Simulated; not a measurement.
# S2O8Au4, r2SCAN: a self-consistent calculation at fixed positions

Program: an electronic-structure code (development build), plane waves with its own PAW datasets. The cell is a slab in vacuum. It was generated, and needn't be a real material.

## Input

Lengths are in Å, energies in eV and positions fractional. Keys for the starting density, mixing and convergence are left out.

```yaml
crystal:
  lattice:
    - [8.31303, 0.0, 0.0]
    - [0.018047, -5.883084, 0.0]
    - [0.0, 0.0, 16.866331]
  atoms:
    - { symbol: S, position: [0.818977, 0.042837, 0.040245] }
    - { symbol: S, position: [0.320763, 0.808263, 0.047732] }
    - { symbol: O, position: [0.972266, 0.177018, 0.053227] }
    - { symbol: O, position: [0.813507, 0.903094, 0.102773] }
    - { symbol: O, position: [0.67623, 0.183901, 0.027387] }
    - { symbol: O, position: [0.225356, 0.380231, 0.199232] }
    - { symbol: O, position: [0.159305, 0.627037, 0.034173] }
    - { symbol: O, position: [0.727184, 0.427938, 0.210233] }
    - { symbol: O, position: [0.456455, 0.622645, 0.057102] }
    - { symbol: O, position: [0.292495, 0.931591, 0.115119] }
    - { symbol: Au, position: [0.077097, 0.031715, 0.188257] }
    - { symbol: Au, position: [0.966504, 0.549078, 0.121212] }
    - { symbol: Au, position: [0.459423, 0.279963, 0.13151] }
    - { symbol: Au, position: [0.573264, 0.788774, 0.19529] }
kpoints:
  mp_grid: { grid: [2, 3, 1], shift: [0.5, 0.5, 0.0] }
magnetization:
  spin_polarized: false
scf:
  occupations: { method: fermi_dirac }
  lower_state_search: "off"
hamiltonian:
  pseudopotentials: { kind: paw }
  xc: r2scan
basis:
  ecutwfc: 500
```

## Result

- Free energy: -58988.6158 eV per cell, -4213.4726 eV per atom (its zero depends on the PAW datasets)
- Energy extrapolated to zero smearing: -58988.4250 eV per cell
- Valence electrons: 136
- k-points at the start of the run: 3
- Spin: not polarised

Electrons near each atom are the smooth valence density's integral over a sphere (radii in Å: S 1.32, O 0.95, Au 1.40). The spheres may overlap, only waves up to 11 Å⁻¹ are summed, and the values aren't ionic charges.

| Atom | Electrons |
|---|---|
| S 1 | 9.44 |
| S 2 | 8.06 |
| O 3 | 5.82 |
| O 4 | 6.13 |
| O 5 | 5.87 |
| O 6 | 5.30 |
| O 7 | 5.59 |
| O 8 | 5.25 |
| O 9 | 5.74 |
| O 10 | 6.09 |
| Au 11 | 17.52 |
| Au 12 | 17.44 |
| Au 13 | 17.44 |
| Au 14 | 17.47 |

Long-wave Fourier components of the smooth valence density, as its integral over the cell times exp(-iG·r), in electrons:

| h k l | d, Å | Re | Im |
|---|---|---|---|
| 0 0 1 | 16.866 | 86.0 | -89.8 |
| 0 0 2 | 8.433 | -5.82 | -93.6 |
| 1 0 0 | 8.313 | 1.37 | -1.66 |
| 1 0 1 | 7.457 | 0.99 | -0.60 |
| 1 0 -1 | 7.457 | 4.65 | -1.94 |
| 1 0 2 | 5.920 | 0.79 | -1.07 |
| 1 0 -2 | 5.920 | 7.65 | 2.71 |
| 0 1 0 | 5.883 | 4.37 | 1.47 |
| 0 0 3 | 5.622 | -44.9 | -31.9 |
| 0 1 1 | 5.555 | 3.07 | -3.29 |
| 0 1 -1 | 5.555 | -0.04 | 3.13 |
| 0 1 2 | 4.825 | -2.87 | -2.33 |
| 0 1 -2 | 4.825 | -2.60 | -1.03 |
| 1 1 0 | 4.809 | 2.02 | -3.22 |

This state isn't known to be the ground state.
